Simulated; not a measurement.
# BaMoP2O8, PBE: a self-consistent calculation at fixed positions

Program: an electronic-structure code (development build), plane waves with its own PAW datasets. The cell is disordered. It was generated, and needn't be a real material.

## Input

Lengths are in Å, energies in eV and positions fractional. Keys for the starting density, mixing and convergence are left out.

```yaml
crystal:
  lattice:
    - [5.054653, 1.219682, -0.150717]
    - [-3.882284, 5.542868, -0.441693]
    - [-0.686825, -0.363491, 5.40338]
  atoms:
    - { symbol: Ba, position: [0.580691, 0.54619, 0.292322] }
    - { symbol: Mo, position: [0.10948, 0.051833, 0.589971] }
    - { symbol: P, position: [0.620663, 0.807149, 0.816026] }
    - { symbol: P, position: [0.915041, 0.586219, 0.851183] }
    - { symbol: O, position: [0.561773, 0.009821, 0.533247] }
    - { symbol: O, position: [0.460347, 0.090435, 0.216263] }
    - { symbol: O, position: [0.213499, 0.792897, 0.27987] }
    - { symbol: O, position: [0.031538, 0.967806, 0.119385] }
    - { symbol: O, position: [0.282605, 0.877436, 0.945183] }
    - { symbol: O, position: [0.964423, 0.359235, 0.11234] }
    - { symbol: O, position: [0.837989, 0.292621, 0.613956] }
    - { symbol: O, position: [0.169227, 0.534564, 0.59784] }
kpoints:
  mp_grid: { grid: [4, 3, 4], shift: [0.0, 0.5, 0.5] }
magnetization:
  spin_polarized: false
scf:
  occupations: { method: fermi_dirac }
  lower_state_search: "off"
hamiltonian:
  pseudopotentials: { kind: paw }
  xc: pbe
basis:
  ecutwfc: 420
```

## Result

- Free energy: -16928.4557 eV per cell, -1410.7046 eV per atom (its zero depends on the PAW datasets)
- Energy extrapolated to zero smearing: -16928.2404 eV per cell
- Valence electrons: 82
- k-points at the start of the run: 24
- Spin: not polarised

Electrons near each atom are the smooth valence density's integral over a sphere (radii in Å: Ba 1.40, Mo 1.40, P 1.39, O 0.95). The spheres may overlap, only waves up to 11 Å⁻¹ are summed, and the values aren't ionic charges.

| Atom | Electrons |
|---|---|
| Ba 1 | 7.35 |
| Mo 2 | 11.89 |
| P 3 | 4.16 |
| P 4 | 4.18 |
| O 5 | 5.35 |
| O 6 | 5.27 |
| O 7 | 5.30 |
| O 8 | 5.32 |
| O 9 | 5.40 |
| O 10 | 5.32 |
| O 11 | 5.34 |
| O 12 | 5.36 |

Long-wave Fourier components of the smooth valence density, as its integral over the cell times exp(-iG·r), in electrons:

| h k l | d, Å | Re | Im |
|---|---|---|---|
| 0 1 0 | 6.277 | 12.8 | 2.39 |
| 0 0 1 | 5.346 | -8.20 | -2.91 |
| 1 0 0 | 4.752 | 9.24 | -9.35 |
| 1 -1 0 | 4.744 | -10.0 | -5.72 |
| 0 1 -1 | 4.327 | -3.42 | 5.78 |
| 1 0 -1 | 3.961 | 3.16 | -6.36 |
| 0 1 1 | 3.854 | -0.59 | 6.71 |
| 1 -1 -1 | 3.756 | 5.62 | -4.57 |
| 1 -1 1 | 3.371 | -7.67 | -4.43 |
| 1 0 1 | 3.248 | -0.69 | 5.92 |
| 1 1 0 | 3.246 | 6.34 | -14.1 |
| 1 -2 0 | 3.238 | 0.80 | -12.7 |
| 0 2 0 | 3.138 | 14.7 | 1.54 |
| 1 1 -1 | 3.051 | -1.82 | 0.31 |

This state isn't known to be the ground state.
